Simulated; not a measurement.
# Yb2Au4, PBE +U: a self-consistent calculation at fixed positions

Program: an electronic-structure code (development build), plane waves with its own PAW datasets. The cell matches entry 1510478 of the Crystallography Open Database, at 0.962 times its volume per atom.

## Input

Lengths are in Å, energies in eV and positions fractional. Keys for the starting density, mixing and convergence are left out.

```yaml
crystal:
  lattice:
    - [-1.791493, 1.791493, 4.38792405]
    - [1.791493, -1.791493, 4.38792405]
    - [3.58298601, 3.58298601, -8.7758481]
  atoms:
    - { symbol: Yb, position: [0.0, 0.0, 0.0] }
    - { symbol: Yb, position: [0.0, 0.0, 0.5] }
    - { symbol: Au, position: [0.325, 0.325, 0.0] }
    - { symbol: Au, position: [0.325, 0.325, 0.5] }
    - { symbol: Au, position: [0.675, 0.675, 0.0] }
    - { symbol: Au, position: [0.675, 0.675, 0.5] }
kpoints:
  mp_grid: { grid: [5, 5, 4], shift: [0.5, 0.5, 0.0] }
magnetization:
  spin_polarized: true
scf:
  occupations: { method: fermi_dirac }
hamiltonian:
  pseudopotentials: { kind: paw }
  xc: pbe
  hubbard:
    projectors: all-electron-ortho-atomic
    sites: [{ species: Yb, l: f, u_eff: 7.08 }]
basis:
  ecutwfc: 420
```

## Result

- Free energy: -80189.5914 eV per cell, -13364.9319 eV per atom (its zero depends on the PAW datasets)
- Energy extrapolated to zero smearing: -80189.5488 eV per cell
- Valence electrons: 124
- k-points at the start of the run: 33
- Spin: collinear, with every site's spin moment under 0.01 μB

Electrons near each atom are the smooth valence density's integral over a sphere (radii in Å: Yb 1.40, Au 1.40). The spheres may overlap, only waves up to 11 Å⁻¹ are summed, and the values aren't ionic charges.

| Atom | Electrons |
|---|---|
| Yb 1 | 22.36 |
| Yb 2 | 22.36 |
| Au 3 | 17.98 |
| Au 4 | 17.98 |
| Au 5 | 17.98 |
| Au 6 | 17.98 |

Long-wave Fourier components of the smooth valence density, as its integral over the cell times exp(-iG·r), in electrons:

| h k l | d, Å | Re | Im |
|---|---|---|---|
| 1 1 -2 | 4.388 | 4.20 | 0.00 |
| 0 1 0 | 3.317 | 11.9 | 0.00 |
| 0 1 -2 | 3.317 | 11.9 | 0.00 |
| 1 0 0 | 3.317 | 11.9 | 0.00 |
| 1 0 -2 | 3.317 | 11.9 | 0.00 |
| 0 0 2 | 2.534 | 69.0 | 0.00 |
| 1 -1 0 | 2.534 | 69.0 | 0.00 |
| 1 2 -2 | 2.266 | 60.7 | 0.00 |
| 1 2 -4 | 2.266 | 60.7 | 0.00 |
| 2 1 -2 | 2.266 | 60.7 | 0.00 |
| 2 1 -4 | 2.266 | 60.7 | 0.00 |
| 1 1 0 | 2.194 | 7.21 | 0.00 |
| 1 1 -4 | 2.194 | 7.22 | 0.00 |
| 0 2 -2 | 2.194 | 7.21 | 0.00 |

This state isn't known to be the ground state.
